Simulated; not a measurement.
# Ni6Ga6Ti6, r2SCAN: a self-consistent calculation at fixed positions

Program: an electronic-structure code (development build), plane waves with its own PAW datasets. The cell is strained, with displaced atoms. It was generated, and needn't be a real material.

## Input

Lengths are in Å, energies in eV and positions fractional. Keys for the starting density, mixing and convergence are left out.

```yaml
crystal:
  lattice:
    - [3.406374, 5.882364, -0.006581]
    - [-3.387758, 5.871616, -0.008223]
    - [0.001529, -0.007964, 6.313058]
  atoms:
    - { symbol: Ni, position: [0.060985, 0.997942, 0.210468] }
    - { symbol: Ni, position: [0.015626, 0.988461, 0.769274] }
    - { symbol: Ni, position: [0.344916, 0.331841, 0.958659] }
    - { symbol: Ni, position: [0.359064, 0.307375, 0.523929] }
    - { symbol: Ni, position: [0.693071, 0.656824, 0.043441] }
    - { symbol: Ni, position: [0.623551, 0.708101, 0.459139] }
    - { symbol: Ga, position: [0.218396, 0.758352, 0.008006] }
    - { symbol: Ga, position: [0.271317, 0.745887, 0.550212] }
    - { symbol: Ga, position: [0.678748, 0.052047, 0.998497] }
    - { symbol: Ga, position: [0.700005, 0.034693, 0.511878] }
    - { symbol: Ga, position: [0.042988, 0.214395, 0.014187] }
    - { symbol: Ga, position: [0.03404, 0.23953, 0.495422] }
    - { symbol: Ti, position: [0.668458, 0.365393, 0.209358] }
    - { symbol: Ti, position: [0.607058, 0.385646, 0.778195] }
    - { symbol: Ti, position: [0.398197, 0.027618, 0.280929] }
    - { symbol: Ti, position: [0.356255, 0.046757, 0.776049] }
    - { symbol: Ti, position: [0.985531, 0.651964, 0.259601] }
    - { symbol: Ti, position: [0.991923, 0.628083, 0.721559] }
kpoints:
  mp_grid: { grid: [3, 3, 3], shift: [0.5, 0.0, 0.0] }
magnetization:
  spin_polarized: false
scf:
  occupations: { method: fermi_dirac }
  lower_state_search: "off"
hamiltonian:
  pseudopotentials: { kind: paw }
  xc: r2scan
basis:
  ecutwfc: 500
```

## Result

- Free energy: -72840.9479 eV per cell, -4046.7193 eV per atom (its zero depends on the PAW datasets)
- Energy extrapolated to zero smearing: -72840.7596 eV per cell
- Valence electrons: 258
- k-points at the start of the run: 14
- Spin: not polarised

Electrons near each atom are the smooth valence density's integral over a sphere (radii in Å: Ni 1.38, Ga 1.40, Ti 1.40). The spheres may overlap, only waves up to 11 Å⁻¹ are summed, and the values aren't ionic charges.

| Atom | Electrons |
|---|---|
| Ni 1 | 18.96 |
| Ni 2 | 18.49 |
| Ni 3 | 18.33 |
| Ni 4 | 18.19 |
| Ni 5 | 17.82 |
| Ni 6 | 17.92 |
| Ga 7 | 13.17 |
| Ga 8 | 12.44 |
| Ga 9 | 12.73 |
| Ga 10 | 12.60 |
| Ga 11 | 13.35 |
| Ga 12 | 12.40 |
| Ti 13 | 11.03 |
| Ti 14 | 11.02 |
| Ti 15 | 11.28 |
| Ti 16 | 11.28 |
| Ti 17 | 10.82 |
| Ti 18 | 10.79 |

Long-wave Fourier components of the smooth valence density, as its integral over the cell times exp(-iG·r), in electrons:

| h k l | d, Å | Re | Im |
|---|---|---|---|
| 0 0 1 | 6.313 | 7.98 | 1.17 |
| 1 0 0 | 5.890 | 1.86 | -11.6 |
| 1 1 0 | 5.877 | 5.28 | -2.04 |
| 0 1 0 | 5.874 | 24.1 | -8.09 |
| 1 0 -1 | 4.309 | -3.47 | 3.99 |
| 1 1 -1 | 4.307 | 31.9 | -5.70 |
| 1 0 1 | 4.305 | 23.7 | 1.39 |
| 0 1 -1 | 4.304 | -9.76 | -4.84 |
| 0 1 1 | 4.297 | 9.55 | -6.20 |
| 1 1 1 | 4.296 | -7.49 | 6.21 |
| 2 1 0 | 3.399 | 42.1 | -23.7 |
| 1 -1 0 | 3.397 | 39.9 | -19.2 |
| 1 2 0 | 3.389 | 39.4 | -0.06 |
| 0 0 2 | 3.156 | 35.5 | -7.26 |

This state isn't known to be the ground state.
